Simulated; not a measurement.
# Sr2F2O4, PBE: a self-consistent calculation at fixed positions

Program: an electronic-structure code (development build), plane waves with its own PAW datasets. The cell is a known structure type with other elements put in, at an estimated volume. It was generated, and needn't be a real material.

## Input

Lengths are in Å, energies in eV and positions fractional. Keys for the starting density, mixing and convergence are left out.

```yaml
crystal:
  lattice:
    - [3.941492, 0.0, 0.0]
    - [1.970746, -5.753489, 0.0]
    - [0.0, 0.0, -5.751972]
  atoms:
    - { symbol: Sr, position: [0.312, 0.376, 0.75] }
    - { symbol: Sr, position: [0.688, 0.624, 0.25] }
    - { symbol: F, position: [0.984, 0.032, 0.75] }
    - { symbol: F, position: [0.016, 0.968, 0.25] }
    - { symbol: O, position: [0.118, 0.764, 0.0] }
    - { symbol: O, position: [0.882, 0.236, 0.5] }
    - { symbol: O, position: [0.882, 0.236, 0.0] }
    - { symbol: O, position: [0.118, 0.764, 0.5] }
kpoints:
  mp_grid: { grid: [5, 3, 3], shift: [0.5, 0.0, 0.5] }
magnetization:
  spin_polarized: false
scf:
  occupations: { method: methfessel_paxton, width: 0.026 }
  lower_state_search: "off"
hamiltonian:
  pseudopotentials: { kind: paw }
  xc: pbe
basis:
  ecutwfc: 420
```

## Result

- Free energy: -10964.6008 eV per cell, -1370.5751 eV per atom (its zero depends on the PAW datasets)
- Energy extrapolated to zero smearing: -10964.6008 eV per cell
- Valence electrons: 58
- k-points at the start of the run: 16
- Spin: not polarised

Electrons near each atom are the smooth valence density's integral over a sphere (radii in Å: Sr 1.40, F 0.96, O 0.95). The spheres may overlap, only waves up to 11 Å⁻¹ are summed, and the values aren't ionic charges.

| Atom | Electrons |
|---|---|
| Sr 1 | 8.05 |
| Sr 2 | 8.05 |
| F 3 | 6.44 |
| F 4 | 6.44 |
| O 5 | 5.39 |
| O 6 | 5.39 |
| O 7 | 5.39 |
| O 8 | 5.39 |

Long-wave Fourier components of the smooth valence density, as its integral over the cell times exp(-iG·r), in electrons:

| h k l | d, Å | Re | Im |
|---|---|---|---|
| 0 1 0 | 5.753 | 3.85 | 0.00 |
| 0 1 1 | 4.068 | 11.1 | 0.00 |
| 0 1 -1 | 4.068 | -11.1 | 0.00 |
| 1 0 0 | 3.729 | 21.8 | 0.00 |
| 1 1 0 | 3.729 | 21.8 | 0.00 |
| 1 0 1 | 3.129 | 7.97 | 0.00 |
| 1 0 -1 | 3.129 | -7.97 | 0.00 |
| 1 1 1 | 3.129 | -7.97 | 0.00 |
| 1 1 -1 | 3.129 | 7.97 | 0.00 |
| 0 2 0 | 2.877 | -7.40 | 0.00 |
| 0 0 2 | 2.876 | -1.83 | 0.00 |
| 1 2 0 | 2.749 | 7.11 | 0.00 |
| 1 -1 0 | 2.749 | 7.11 | 0.00 |
| 0 2 1 | 2.573 | -4.16 | 0.00 |

This state isn't known to be the ground state.
